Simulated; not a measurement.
# Pd4Sb4Te4, PBE: a self-consistent calculation at fixed positions

Program: an electronic-structure code (development build), plane waves with its own PAW datasets. The cell is strained, with displaced atoms. It was generated, and needn't be a real material.

## Input

Lengths are in Å, energies in eV and positions fractional. Keys for the starting density, mixing and convergence are left out.

```yaml
crystal:
  lattice:
    - [6.525828, 0.001642, 0.11749]
    - [0.001642, 6.5025, 0.050188]
    - [0.11749, 0.050188, 6.626757]
  atoms:
    - { symbol: Pd, position: [0.012129, 0.04299, 0.03988] }
    - { symbol: Pd, position: [0.500819, 0.987977, 0.500508] }
    - { symbol: Pd, position: [0.499077, 0.523463, 0.981941] }
    - { symbol: Pd, position: [0.950055, 0.477071, 0.50365] }
    - { symbol: Sb, position: [0.61011, 0.596408, 0.633269] }
    - { symbol: Sb, position: [0.876797, 0.375186, 0.121269] }
    - { symbol: Sb, position: [0.147787, 0.866065, 0.373181] }
    - { symbol: Sb, position: [0.3597, 0.113169, 0.839685] }
    - { symbol: Te, position: [0.372277, 0.349527, 0.364076] }
    - { symbol: Te, position: [0.133822, 0.618178, 0.870036] }
    - { symbol: Te, position: [0.8923, 0.111976, 0.659777] }
    - { symbol: Te, position: [0.651709, 0.843618, 0.153663] }
kpoints:
  mp_grid: { grid: [3, 3, 3], shift: [0.0, 0.5, 0.5] }
magnetization:
  spin_polarized: false
scf:
  occupations: { method: fermi_dirac }
  lower_state_search: "off"
hamiltonian:
  pseudopotentials: { kind: paw }
  xc: pbe
basis:
  ecutwfc: 420
```

## Result

- Free energy: -81751.4681 eV per cell, -6812.6223 eV per atom (its zero depends on the PAW datasets)
- Energy extrapolated to zero smearing: -81751.3903 eV per cell
- Valence electrons: 196
- k-points at the start of the run: 14
- Spin: not polarised

Electrons near each atom are the smooth valence density's integral over a sphere (radii in Å: Pd 1.40, Sb 1.40, Te 1.40). The spheres may overlap, only waves up to 11 Å⁻¹ are summed, and the values aren't ionic charges.

| Atom | Electrons |
|---|---|
| Pd 1 | 17.57 |
| Pd 2 | 17.51 |
| Pd 3 | 17.52 |
| Pd 4 | 17.43 |
| Sb 5 | 13.22 |
| Sb 6 | 13.19 |
| Sb 7 | 13.05 |
| Sb 8 | 13.05 |
| Te 9 | 14.09 |
| Te 10 | 14.13 |
| Te 11 | 14.13 |
| Te 12 | 14.12 |

Long-wave Fourier components of the smooth valence density, as its integral over the cell times exp(-iG·r), in electrons:

| h k l | d, Å | Re | Im |
|---|---|---|---|
| 0 0 1 | 6.623 | -1.22 | 0.54 |
| 1 0 0 | 6.523 | 0.36 | 0.40 |
| 0 1 0 | 6.502 | -1.74 | -2.93 |
| 1 0 1 | 4.733 | 8.02 | -4.20 |
| 0 1 1 | 4.676 | -1.35 | -2.48 |
| 1 1 0 | 4.605 | 1.57 | -16.6 |
| 0 1 -1 | 4.605 | -6.09 | 5.28 |
| 1 -1 0 | 4.605 | 4.41 | 3.16 |
| 1 0 -1 | 4.566 | 3.06 | -0.03 |
| 1 1 1 | 3.846 | 26.3 | 4.19 |
| 1 -1 1 | 3.807 | 26.5 | 6.46 |
| 1 -1 -1 | 3.755 | 26.3 | 13.3 |
| 1 1 -1 | 3.719 | 25.1 | -4.33 |
| 0 0 2 | 3.312 | 33.5 | -3.22 |

This state isn't known to be the ground state.
